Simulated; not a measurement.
# Pd4Mn2Sn2, revPBE: a self-consistent calculation at fixed positions

Program: an electronic-structure code (development build), plane waves with its own PAW datasets. The cell is disordered. It was generated, and needn't be a real material.

## Input

Lengths are in Å, energies in eV and positions fractional. Keys for the starting density, mixing and convergence are left out.

```yaml
crystal:
  lattice:
    - [5.353023, -0.332339, -0.308414]
    - [1.536757, 5.003805, 0.476576]
    - [1.069205, 0.310938, 4.878728]
  atoms:
    - { symbol: Pd, position: [0.689563, 0.786681, 0.25223] }
    - { symbol: Pd, position: [0.283635, 0.742822, 0.601182] }
    - { symbol: Pd, position: [0.171407, 0.886544, 0.09713] }
    - { symbol: Pd, position: [0.831717, 0.27936, 0.255574] }
    - { symbol: Mn, position: [0.829224, 0.003384, 0.751608] }
    - { symbol: Mn, position: [0.891647, 0.511855, 0.690158] }
    - { symbol: Sn, position: [0.39841, 0.400385, 0.043174] }
    - { symbol: Sn, position: [0.34208, 0.226009, 0.570226] }
kpoints:
  mp_grid: { grid: [4, 4, 4], shift: [0.0, 0.5, 0.5] }
magnetization:
  spin_polarized: false
scf:
  occupations: { method: fermi_dirac }
  lower_state_search: "off"
hamiltonian:
  pseudopotentials: { kind: paw }
  xc: revpbe
basis:
  ecutwfc: 420
```

## Result

- Free energy: -47774.6909 eV per cell, -5971.8364 eV per atom (its zero depends on the PAW datasets)
- Energy extrapolated to zero smearing: -47774.4817 eV per cell
- Valence electrons: 130
- k-points at the start of the run: 32
- Spin: not polarised

Electrons near each atom are the smooth valence density's integral over a sphere (radii in Å: Pd 1.40, Mn 1.40, Sn 1.40). The spheres may overlap, only waves up to 11 Å⁻¹ are summed, and the values aren't ionic charges.

| Atom | Electrons |
|---|---|
| Pd 1 | 17.33 |
| Pd 2 | 17.59 |
| Pd 3 | 17.42 |
| Pd 4 | 17.41 |
| Mn 5 | 14.38 |
| Mn 6 | 14.36 |
| Sn 7 | 12.46 |
| Sn 8 | 12.52 |

Long-wave Fourier components of the smooth valence density, as its integral over the cell times exp(-iG·r), in electrons:

| h k l | d, Å | Re | Im |
|---|---|---|---|
| 1 0 0 | 5.199 | 7.10 | 2.60 |
| 0 1 0 | 5.033 | 4.19 | 8.21 |
| 0 0 1 | 4.862 | -4.45 | -3.33 |
| 1 1 0 | 4.048 | 13.8 | -1.04 |
| 0 1 1 | 3.866 | 3.45 | -3.74 |
| 1 0 1 | 3.765 | 11.6 | 6.34 |
| 1 1 1 | 3.542 | -1.52 | 1.88 |
| 1 0 -1 | 3.370 | -8.01 | -7.20 |
| 1 -1 0 | 3.299 | -4.07 | -1.35 |
| 0 1 -1 | 3.217 | 5.30 | 2.55 |
| 1 1 -1 | 2.807 | 23.8 | 8.06 |
| 1 -1 -1 | 2.794 | 10.0 | 1.36 |
| 1 -1 1 | 2.670 | 12.8 | -8.96 |
| 2 0 0 | 2.600 | -31.6 | 27.7 |

This state isn't known to be the ground state.
